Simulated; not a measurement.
# F6TiRb2K, a composed functional: a self-consistent calculation at fixed positions

Program: an electronic-structure code (development build), plane waves with its own PAW datasets. The cell is strained, with displaced atoms. It was generated, and needn't be a real material.

## Input

Lengths are in Å, energies in eV and positions fractional. Keys for the starting density, mixing and convergence are left out.

```yaml
crystal:
  lattice:
    - [0.150023, 4.528956, 4.543239]
    - [4.603898, -0.045727, 4.738989]
    - [4.505892, 4.6267, 0.052279]
  atoms:
    - { symbol: F, position: [0.767304, 0.228318, 0.229148] }
    - { symbol: F, position: [0.232299, 0.774727, 0.21085] }
    - { symbol: F, position: [0.224692, 0.781637, 0.776397] }
    - { symbol: F, position: [0.775603, 0.217077, 0.782354] }
    - { symbol: F, position: [0.211398, 0.218028, 0.778833] }
    - { symbol: F, position: [0.784394, 0.764897, 0.220888] }
    - { symbol: Ti, position: [0.983164, 0.990892, 0.010312] }
    - { symbol: Rb, position: [0.253226, 0.259021, 0.243485] }
    - { symbol: Rb, position: [0.750012, 0.760746, 0.745865] }
    - { symbol: K, position: [0.495229, 0.486749, 0.501264] }
kpoints:
  mp_grid: { grid: [4, 4, 4], shift: [0.5, 0.0, 0.5] }
magnetization:
  spin_polarized: false
scf:
  occupations: { method: fermi_dirac, width: 0.1329 }
  lower_state_search: "off"
hamiltonian:
  pseudopotentials: { kind: paw }
  xc:
    exchange: { pbe: { weight: 1.0, kappa: 0.619, mu: 0.157 } }
    correlation: { pbe: { weight: 1.0, beta: 0.0844 } }
basis:
  ecutwfc: 420
```

## Result

- Free energy: -15260.8073 eV per cell, -1526.0807 eV per atom (its zero depends on the PAW datasets)
- Energy extrapolated to zero smearing: -15260.6288 eV per cell
- Valence electrons: 81
- k-points at the start of the run: 32
- Spin: not polarised

Electrons near each atom are the smooth valence density's integral over a sphere (radii in Å: F 0.96, Ti 1.40, Rb 1.40, K 1.40). The spheres may overlap, only waves up to 11 Å⁻¹ are summed, and the values aren't ionic charges.

| Atom | Electrons |
|---|---|
| F 1 | 6.69 |
| F 2 | 6.68 |
| F 3 | 6.69 |
| F 4 | 6.69 |
| F 5 | 6.68 |
| F 6 | 6.69 |
| Ti 7 | 11.29 |
| Rb 8 | 7.43 |
| Rb 9 | 7.43 |
| K 10 | 7.93 |

Long-wave Fourier components of the smooth valence density, as the integral over the cell of the density times exp(-iG·r), in electrons:

| h k l | d, Å | Re | Im |
|---|---|---|---|
| 0 1 0 | 5.398 | 9.17 | 0.02 |
| 1 1 1 | 5.331 | 9.81 | 0.31 |
| 0 0 1 | 5.245 | 9.89 | -0.51 |
| 1 0 0 | 5.099 | 8.83 | 0.78 |
| 1 1 0 | 4.608 | 17.3 | 2.26 |
| 1 0 1 | 4.599 | 17.3 | 0.56 |
| 0 1 1 | 4.475 | 17.0 | 2.68 |
| 0 1 -1 | 3.308 | 12.4 | -0.25 |
| 1 2 1 | 3.302 | 12.1 | 1.11 |
| 1 1 2 | 3.228 | 12.1 | 1.50 |
| 2 1 1 | 3.205 | 11.9 | 1.00 |
| 1 -1 0 | 3.187 | 11.5 | 0.02 |
| 1 0 -1 | 3.126 | 11.4 | -0.04 |
| 1 2 0 | 2.836 | 1.20 | -0.06 |

This state isn't known to be the ground state.
